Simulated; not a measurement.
# Al4Pt4Ce4O, PBE: a self-consistent calculation at fixed positions

Program: an electronic-structure code (development build), plane waves with its own PAW datasets. The cell is a crystal's, with a point defect. It was generated, and needn't be a real material.

## Input

Lengths are in Å, energies in eV and positions fractional. Keys for the starting density, mixing and convergence are left out.

```yaml
crystal:
  lattice:
    - [7.120231, 0.026472, -0.045314]
    - [0.016427, 4.40676, 0.002278]
    - [-0.048931, 0.003964, 7.667895]
  atoms:
    - { symbol: Al, position: [0.143373, 0.254522, 0.065839] }
    - { symbol: Al, position: [0.371372, 0.802431, 0.559713] }
    - { symbol: Al, position: [0.641783, 0.210211, 0.4373] }
    - { symbol: Al, position: [0.848254, 0.704422, 0.941835] }
    - { symbol: Pt, position: [0.280794, 0.253128, 0.376329] }
    - { symbol: Pt, position: [0.222894, 0.731187, 0.877831] }
    - { symbol: Pt, position: [0.781442, 0.204194, 0.111662] }
    - { symbol: Pt, position: [0.70891, 0.770263, 0.61825] }
    - { symbol: Ce, position: [0.007834, 0.269799, 0.69511] }
    - { symbol: Ce, position: [0.47716, 0.760499, 0.191639] }
    - { symbol: Ce, position: [0.523504, 0.258945, 0.81153] }
    - { symbol: Ce, position: [0.947093, 0.788559, 0.301631] }
    - { symbol: O, position: [0.02252, 0.019831, 0.008997] }
kpoints:
  mp_grid: { grid: [3, 4, 3], shift: [0.0, 0.5, 0.5] }
magnetization:
  spin_polarized: false
scf:
  occupations: { method: fermi_dirac }
  lower_state_search: "off"
hamiltonian:
  pseudopotentials: { kind: paw }
  xc: pbe
basis:
  ecutwfc: 420
```

## Result

- Free energy: -79118.1419 eV per cell, -6086.0109 eV per atom (its zero depends on the PAW datasets)
- Energy extrapolated to zero smearing: -79117.7319 eV per cell
- Valence electrons: 138
- k-points at the start of the run: 18
- Spin: not polarised

Electrons near each atom are the smooth valence density's integral over a sphere (radii in Å: Al 1.40, Pt 1.40, Ce 1.40, O 0.95). The spheres may overlap, only waves up to 11 Å⁻¹ are summed, and the values aren't ionic charges.

| Atom | Electrons |
|---|---|
| Al 1 | 4.64 |
| Al 2 | 2.40 |
| Al 3 | 2.44 |
| Al 4 | 2.66 |
| Pt 5 | 17.12 |
| Pt 6 | 17.18 |
| Pt 7 | 17.38 |
| Pt 8 | 17.23 |
| Ce 9 | 9.42 |
| Ce 10 | 9.46 |
| Ce 11 | 9.46 |
| Ce 12 | 9.54 |
| O 13 | 6.08 |

Long-wave Fourier components of the smooth valence density, as its integral over the cell times exp(-iG·r), in electrons:

| h k l | d, Å | Re | Im |
|---|---|---|---|
| 0 0 1 | 7.667 | 6.97 | -0.22 |
| 1 0 0 | 7.120 | 3.55 | 1.87 |
| 1 0 -1 | 5.251 | 6.67 | -0.37 |
| 1 0 1 | 5.184 | 7.12 | -1.73 |
| 0 1 0 | 4.407 | 10.3 | -0.56 |
| 0 0 2 | 3.834 | -7.72 | -0.36 |
| 0 1 1 | 3.822 | -8.60 | -6.59 |
| 0 1 -1 | 3.819 | 17.2 | 4.50 |
| 1 1 0 | 3.760 | 3.80 | 4.21 |
| 1 -1 0 | 3.735 | 5.82 | 8.68 |
| 2 0 0 | 3.560 | -20.3 | 0.85 |
| 1 0 -2 | 3.394 | -38.7 | 1.15 |
| 1 1 -1 | 3.383 | 36.4 | 1.06 |
| 1 1 1 | 3.368 | 39.4 | 1.78 |

This state isn't known to be the ground state.
